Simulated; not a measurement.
# Ca2Al4, PBE: a self-consistent calculation at fixed positions

Program: an electronic-structure code (development build), plane waves with its own PAW datasets. The cell matches entry 1010450 of the Crystallography Open Database, at 1.016 times its volume per atom.

## Input

Lengths are in Å, energies in eV and positions fractional. Keys for the starting density, mixing and convergence are left out.

```yaml
crystal:
  lattice:
    - [0.0, 4.031416, 4.031416]
    - [4.031416, 0.0, 4.031416]
    - [4.031416, 4.031416, 0.0]
  atoms:
    - { symbol: Ca, position: [0.125, 0.125, 0.125] }
    - { symbol: Ca, position: [0.875, 0.875, 0.875] }
    - { symbol: Al, position: [0.5, 0.5, 0.5] }
    - { symbol: Al, position: [0.0, 0.5, 0.5] }
    - { symbol: Al, position: [0.5, 0.5, 0.0] }
    - { symbol: Al, position: [0.5, 0.0, 0.5] }
kpoints:
  mp_grid: { grid: [4, 4, 4], shift: [0.0, 0.0, 0.0] }
magnetization:
  spin_polarized: false
scf:
  occupations: { method: fermi_dirac }
  lower_state_search: "off"
hamiltonian:
  pseudopotentials: { kind: paw }
  xc: pbe
basis:
  ecutwfc: 420
```

## Result

- Free energy: -5785.7588 eV per cell, -964.2931 eV per atom (its zero depends on the PAW datasets)
- Energy extrapolated to zero smearing: -5785.6898 eV per cell
- Valence electrons: 32
- k-points at the start of the run: 8
- Spin: not polarised

Electrons near each atom are the smooth valence density's integral over a sphere (radii in Å: Ca 1.40, Al 1.40). The spheres may overlap, only waves up to 11 Å⁻¹ are summed, and the values aren't ionic charges.

| Atom | Electrons |
|---|---|
| Ca 1 | 8.49 |
| Ca 2 | 8.49 |
| Al 3 | 2.02 |
| Al 4 | 2.02 |
| Al 5 | 2.02 |
| Al 6 | 2.02 |

Long-wave Fourier components of the smooth valence density, as its integral over the cell times exp(-iG·r), in electrons:

| h k l | d, Å | Re | Im |
|---|---|---|---|
| 0 0 1 | 4.655 | 7.46 | 0.00 |
| 0 1 0 | 4.655 | 7.46 | 0.00 |
| 1 0 0 | 4.655 | 7.46 | 0.00 |
| 1 1 1 | 4.655 | -7.46 | 0.00 |
| 0 1 -1 | 2.851 | 10.7 | 0.00 |
| 1 0 -1 | 2.851 | 10.7 | 0.00 |
| 1 1 2 | 2.851 | -10.7 | 0.00 |
| 1 2 1 | 2.851 | -10.7 | 0.00 |
| 1 -1 0 | 2.851 | 10.7 | 0.00 |
| 2 1 1 | 2.851 | -10.7 | 0.00 |
| 0 1 2 | 2.431 | -6.66 | 0.00 |
| 0 2 1 | 2.431 | -6.66 | 0.00 |
| 1 0 2 | 2.431 | -6.66 | 0.00 |
| 1 1 -1 | 2.431 | 6.66 | 0.00 |

This state isn't known to be the ground state.
